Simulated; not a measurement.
# Ag4Mg8Pr4, PBE: a self-consistent calculation at fixed positions

Program: an electronic-structure code (development build), plane waves with its own PAW datasets. The cell is strained, with displaced atoms. It was generated, and needn't be a real material.

## Input

Lengths are in Å, energies in eV and positions fractional. Keys for the starting density, mixing and convergence are left out.

```yaml
crystal:
  lattice:
    - [-3.50281, 7.226169, 3.800209]
    - [3.46831, -3.30422, 6.94819]
    - [3.562532, 3.594045, 0.097801]
  atoms:
    - { symbol: Ag, position: [0.003546, 0.986426, 0.968613] }
    - { symbol: Ag, position: [0.991487, 0.45987, 0.503948] }
    - { symbol: Ag, position: [0.459688, 0.739681, 0.80116] }
    - { symbol: Ag, position: [0.52083, 0.270305, 0.273216] }
    - { symbol: Mg, position: [0.14333, 0.211875, 0.447946] }
    - { symbol: Mg, position: [0.11274, 0.650426, 0.978813] }
    - { symbol: Mg, position: [0.636489, 0.946529, 0.171935] }
    - { symbol: Mg, position: [0.632039, 0.416454, 0.687096] }
    - { symbol: Mg, position: [0.387924, 0.563213, 0.28767] }
    - { symbol: Mg, position: [0.353965, 0.074935, 0.772956] }
    - { symbol: Mg, position: [0.868479, 0.330937, 0.066737] }
    - { symbol: Mg, position: [0.840715, 0.83104, 0.525831] }
    - { symbol: Pr, position: [0.235204, 0.373875, 0.910563] }
    - { symbol: Pr, position: [0.23041, 0.858313, 0.406059] }
    - { symbol: Pr, position: [0.762654, 0.153301, 0.597112] }
    - { symbol: Pr, position: [0.753488, 0.626163, 0.102828] }
kpoints:
  mp_grid: { grid: [2, 2, 4], shift: [0.0, 0.0, 0.0] }
magnetization:
  spin_polarized: false
scf:
  occupations: { method: fermi_dirac }
  lower_state_search: "off"
hamiltonian:
  pseudopotentials: { kind: paw }
  xc: pbe
basis:
  ecutwfc: 420
```

## Result

- Free energy: -73487.2635 eV per cell, -4592.9540 eV per atom (its zero depends on the PAW datasets)
- Energy extrapolated to zero smearing: -73486.2282 eV per cell
- Valence electrons: 208
- k-points at the start of the run: 12
- Spin: not polarised

Electrons near each atom are the smooth valence density's integral over a sphere (radii in Å: Ag 1.40, Mg 1.40, Pr 1.40). The spheres may overlap, only waves up to 11 Å⁻¹ are summed, and the values aren't ionic charges.

| Atom | Electrons |
|---|---|
| Ag 1 | 18.02 |
| Ag 2 | 18.14 |
| Ag 3 | 18.02 |
| Ag 4 | 18.07 |
| Mg 5 | 9.12 |
| Mg 6 | 9.12 |
| Mg 7 | 8.95 |
| Mg 8 | 9.11 |
| Mg 9 | 9.06 |
| Mg 10 | 9.01 |
| Mg 11 | 9.16 |
| Mg 12 | 9.01 |
| Pr 13 | 10.60 |
| Pr 14 | 10.46 |
| Pr 15 | 10.60 |
| Pr 16 | 10.55 |

Long-wave Fourier components of the smooth valence density, as its integral over the cell times exp(-iG·r), in electrons:

| h k l | d, Å | Re | Im |
|---|---|---|---|
| 1 0 0 | 8.364 | 3.40 | 0.35 |
| 0 1 0 | 8.349 | -8.15 | -7.13 |
| 1 -1 0 | 6.385 | -3.66 | 2.84 |
| 1 1 0 | 5.525 | 7.48 | -2.66 |
| 1 0 1 | 4.880 | 6.26 | 0.26 |
| 0 0 1 | 4.803 | 2.16 | -0.76 |
| 0 1 1 | 4.296 | -3.15 | 20.4 |
| 1 -1 1 | 4.235 | 3.64 | 3.64 |
| 1 1 1 | 4.191 | 33.0 | 3.02 |
| 2 0 0 | 4.182 | 19.3 | 1.83 |
| 0 2 0 | 4.174 | -3.71 | 14.3 |
| 0 1 -1 | 4.041 | 18.0 | 8.04 |
| 2 -1 0 | 3.975 | 4.47 | 1.03 |
| 1 -2 0 | 3.970 | 38.2 | -7.39 |

This state isn't known to be the ground state.
